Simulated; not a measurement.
# Ru2As, PBE: a self-consistent calculation at fixed positions

Program: an electronic-structure code (development build), plane waves with its own PAW datasets. The cell is a known structure type with other elements put in, then strained and with its atoms displaced. It was generated, and needn't be a real material.

## Input

Lengths are in Å, energies in eV and positions fractional. Keys for the starting density, mixing and convergence are left out.

```yaml
crystal:
  lattice:
    - [0.012146, 2.959539, 2.775695]
    - [2.816891, 0.090504, 2.697337]
    - [2.969259, 3.033548, -0.061863]
  atoms:
    - { symbol: Ru, position: [0.241254, 0.294974, 0.219384] }
    - { symbol: Ru, position: [0.755062, 0.731053, 0.752468] }
    - { symbol: As, position: [0.98092, 0.991365, 0.016427] }
kpoints:
  mp_grid: { grid: [5, 6, 5], shift: [0.5, 0.5, 0.5] }
magnetization:
  spin_polarized: false
scf:
  occupations: { method: fermi_dirac, width: 0.1208 }
  lower_state_search: "off"
hamiltonian:
  pseudopotentials: { kind: paw }
  xc: pbe
basis:
  ecutwfc: 420
```

## Result

- Free energy: -16612.7745 eV per cell, -5537.5915 eV per atom (its zero depends on the PAW datasets)
- Energy extrapolated to zero smearing: -16612.6852 eV per cell
- Valence electrons: 47
- k-points at the start of the run: 75
- Spin: not polarised

Electrons near each atom are the smooth valence density's integral over a sphere (radii in Å: Ru 1.40, As 1.40). The spheres may overlap, only waves up to 11 Å⁻¹ are summed, and the values aren't ionic charges.

| Atom | Electrons |
|---|---|
| Ru 1 | 15.42 |
| Ru 2 | 15.34 |
| As 3 | 14.97 |

Long-wave Fourier components of the smooth valence density, as its integral over the cell times exp(-iG·r), in electrons:

| h k l | d, Å | Re | Im |
|---|---|---|---|
| 0 0 1 | 3.417 | 13.0 | -0.92 |
| 1 1 1 | 3.317 | 11.8 | 0.78 |
| 1 0 0 | 3.309 | 11.5 | 1.28 |
| 0 1 0 | 3.186 | 6.24 | 0.90 |
| 1 0 1 | 2.948 | -8.78 | -1.73 |
| 0 1 1 | 2.881 | -8.74 | -0.60 |
| 1 1 0 | 2.765 | -8.21 | 2.91 |
| 1 1 2 | 2.121 | 20.3 | 1.11 |
| 1 0 -1 | 2.046 | 19.1 | 0.70 |
| 2 1 1 | 2.025 | 18.9 | 1.73 |
| 0 1 -1 | 2.009 | 18.0 | -0.75 |
| 1 -1 0 | 2.004 | 18.3 | 1.52 |
| 1 2 1 | 1.947 | 17.5 | 0.19 |
| 1 0 2 | 1.796 | 3.92 | -1.00 |

This state isn't known to be the ground state.
